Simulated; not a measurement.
# NCu, a composed functional: a self-consistent calculation at fixed positions

Program: an electronic-structure code (development build), plane waves with its own PAW datasets. The cell is a known structure type with other elements put in, at an estimated volume. It was generated, and needn't be a real material.

## Input

Lengths are in Å, energies in eV and positions fractional. Keys for the starting density, mixing and convergence are left out.

```yaml
crystal:
  lattice:
    - [2.79603669, 0.0, 0.0]
    - [-1.39801834, 2.42144309, 0.0]
    - [0.0, 0.0, 2.67084042]
  atoms:
    - { symbol: "N", position: [0.3333, 0.6667, 0.5], spin: 0.0 }
    - { symbol: Cu, position: [0.0, 0.0, 0.0], spin: 1.0 }
kpoints:
  mp_grid: { grid: [7, 7, 7], shift: [0, 0, 0] }
magnetization:
  spin_polarized: true
scf:
  occupations: { method: fermi_dirac }
hamiltonian:
  pseudopotentials: { kind: paw }
  xc:
    exchange: pbe
    correlation: pbe
    exx: { coeff: 0.351, omega: 0.275 }
basis:
  ecutwfc: 420
```

## Result

- Free energy: -7004.1741 eV per cell, -3502.0870 eV per atom (its zero depends on the PAW datasets)
- Energy extrapolated to zero smearing: -7004.1621 eV per cell
- Valence electrons: 24
- k-points at the start of the run: 64
- Spin: collinear, with every site's spin moment under 0.01 μB

Electrons near each atom are the smooth valence density's integral over a sphere (radii in Å: N 1.02, Cu 1.40). The spheres may overlap, only waves up to 11 Å⁻¹ are summed, and the values aren't ionic charges.

| Atom | Electrons |
|---|---|
| N 1 | 4.68 |
| Cu 2 | 19.15 |

Long-wave Fourier components of the smooth valence density, as its integral over the cell times exp(-iG·r), in electrons:

| h k l | d, Å | Re | Im |
|---|---|---|---|
| 0 0 1 | 2.671 | 10.8 | 0.00 |
| 0 1 0 | 2.421 | 11.7 | 2.30 |
| 1 0 0 | 2.421 | 11.7 | -2.30 |
| 1 -1 0 | 2.421 | 11.7 | 2.30 |
| 0 1 1 | 1.794 | 11.2 | -1.36 |
| 0 1 -1 | 1.794 | 11.2 | -1.36 |
| 1 0 1 | 1.794 | 11.2 | 1.36 |
| 1 0 -1 | 1.794 | 11.2 | 1.36 |
| 1 -1 1 | 1.794 | 11.2 | -1.35 |
| 1 -1 -1 | 1.794 | 11.2 | -1.35 |
| 1 1 0 | 1.398 | 8.69 | 0.00 |
| 1 -2 0 | 1.398 | 8.69 | 0.00 |
| 2 -1 0 | 1.398 | 8.69 | 0.00 |
| 0 0 2 | 1.335 | 8.12 | 0.00 |

A later search on this cell and these settings reached a state 37 meV per atom lower, so the state above isn't the ground state.
